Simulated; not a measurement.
# Fe4Ce2, PBE: a self-consistent calculation at fixed positions

Program: an electronic-structure code (development build), plane waves with its own PAW datasets. The cell is strained, with displaced atoms. It was generated, and needn't be a real material.

## Input

Lengths are in Å, energies in eV and positions fractional. Keys for the starting density, mixing and convergence are left out.

```yaml
crystal:
  lattice:
    - [-0.023051, 3.757686, 3.676139]
    - [3.754606, -0.051869, 3.704957]
    - [3.636108, 3.668006, 0.066629]
  atoms:
    - { symbol: Fe, position: [0.626367, 0.616563, 0.616428] }
    - { symbol: Fe, position: [0.116052, 0.636955, 0.618749] }
    - { symbol: Fe, position: [0.626043, 0.624887, 0.124709] }
    - { symbol: Fe, position: [0.617869, 0.128402, 0.62498] }
    - { symbol: Ce, position: [0.99515, 0.999426, 0.99822] }
    - { symbol: Ce, position: [0.266867, 0.252847, 0.238839] }
kpoints:
  mp_grid: { grid: [4, 4, 4], shift: [0.0, 0.5, 0.5] }
magnetization:
  spin_polarized: true
scf:
  occupations: { method: fermi_dirac }
hamiltonian:
  pseudopotentials: { kind: paw }
  xc: pbe
basis:
  ecutwfc: 420
```

## Result

- Free energy: -31073.5573 eV per cell, -5178.9262 eV per atom (its zero depends on the PAW datasets)
- Energy extrapolated to zero smearing: -31073.3889 eV per cell
- Valence electrons: 88
- k-points at the start of the run: 32
- Spin: collinear
- Total spin moment of the cell: about 5.6 μB

Electrons near each atom are the smooth valence density's integral over a sphere (radii in Å: Fe 1.40, Ce 1.40). The spheres may overlap, only waves up to 11 Å⁻¹ are summed, and the values aren't ionic charges. The spin moments are the program's own, from other spheres that don't overlap.

| Atom | Electrons | Spin moment, μB |
|---|---|---|
| Fe 1 | 15.68 | 2.04 |
| Fe 2 | 15.66 | 2.11 |
| Fe 3 | 15.70 | 2.09 |
| Fe 4 | 15.66 | 2.05 |
| Ce 5 | 9.57 | -0.93 |
| Ce 6 | 9.57 | -0.90 |

Long-wave Fourier components of the smooth valence density, as its integral over the cell times exp(-iG·r), in electrons:

| h k l | d, Å | Re | Im |
|---|---|---|---|
| 0 1 0 | 4.348 | -11.8 | 11.7 |
| 1 0 0 | 4.303 | -12.2 | 12.2 |
| 1 1 1 | 4.270 | -11.9 | -10.9 |
| 0 0 1 | 4.167 | -12.1 | 10.9 |
| 1 0 1 | 3.737 | -0.01 | 0.46 |
| 0 1 1 | 3.704 | 1.15 | -0.16 |
| 1 1 0 | 3.656 | 0.47 | 0.98 |
| 1 -1 0 | 2.682 | 7.41 | -3.07 |
| 1 2 1 | 2.637 | 7.15 | -2.31 |
| 2 1 1 | 2.628 | 6.99 | -1.44 |
| 0 1 -1 | 2.599 | 6.74 | -1.29 |
| 1 1 2 | 2.582 | 6.81 | -0.45 |
| 1 0 -1 | 2.569 | 6.55 | -0.80 |
| 2 0 1 | 2.272 | 14.0 | 17.6 |

This state isn't known to be the ground state. An open f shell has many self-consistent states, and a run often ends in a higher one.
